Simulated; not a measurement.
# CH4, a composed functional: a self-consistent calculation at fixed positions

Program: an electronic-structure code (development build), plane waves with its own PAW datasets. The system is an isolated atom, molecule or cluster in a periodic box.

## Input

Lengths are in Å, energies in eV and positions fractional. Keys for the starting density, mixing and convergence are left out.

```yaml
crystal:
  lattice:
    - [8.719605, 0.0, 0.0]
    - [0.0, 8.950185, 0.0]
    - [0.0, 0.0, 8.916089]
  atoms:
    - { symbol: C, position: [0.505675292, 0.517718172, 0.477764466] }
    - { symbol: H, position: [0.585005812, 0.595697129, 0.462124326] }
    - { symbol: H, position: [0.536977508, 0.404302871, 0.440595496] }
    - { symbol: H, position: [0.414994188, 0.5326486, 0.405848926] }
    - { symbol: H, position: [0.455614477, 0.505171414, 0.594151074] }
kpoints:
  mp_grid: { grid: [1, 1, 1], shift: [0.0, 0.0, 0.0] }
magnetization:
  spin_polarized: false
scf:
  occupations: { method: fixed }
  lower_state_search: "off"
hamiltonian:
  pseudopotentials: { kind: paw }
  xc: { exchange: r2scan, correlation: pbesol }
basis:
  ecutwfc: 500
```

## Result

- Free energy: -318.1019 eV per cell, -63.6204 eV per atom (its zero depends on the PAW datasets)
- Valence electrons: 8
- k-points at the start of the run: 1
- Spin: not polarised

Electrons near each atom are the smooth valence density's integral over a sphere (radii in Å: C 1.06, H 0.66). The spheres may overlap, only waves up to 11 Å⁻¹ are summed, and the values aren't ionic charges.

| Atom | Electrons |
|---|---|
| C 1 | 4.74 |
| H 2 | 1.01 |
| H 3 | 0.87 |
| H 4 | 0.97 |
| H 5 | 0.83 |

Long-wave Fourier components of the smooth valence density, as its integral over the cell times exp(-iG·r), in electrons:

| h k l | d, Å | Re | Im |
|---|---|---|---|
| 0 1 0 | 8.950 | -7.22 | 0.65 |
| 0 0 1 | 8.916 | -7.15 | -1.08 |
| 1 0 0 | 8.720 | -7.24 | 0.10 |
| 0 1 1 | 6.317 | 6.53 | 0.34 |
| 0 1 -1 | 6.317 | 6.38 | -1.52 |
| 1 1 0 | 6.246 | 6.52 | -0.54 |
| 1 -1 0 | 6.246 | 6.58 | 0.53 |
| 1 0 1 | 6.234 | 6.55 | 0.77 |
| 1 0 -1 | 6.234 | 6.41 | -1.12 |
| 1 1 1 | 5.115 | -5.92 | -0.27 |
| 1 1 -1 | 5.115 | -5.72 | 1.41 |
| 1 -1 1 | 5.115 | -5.91 | -1.20 |
| 1 -1 -1 | 5.115 | -5.92 | 0.37 |
| 0 2 0 | 4.475 | 5.32 | -1.09 |

This state isn't known to be the ground state.
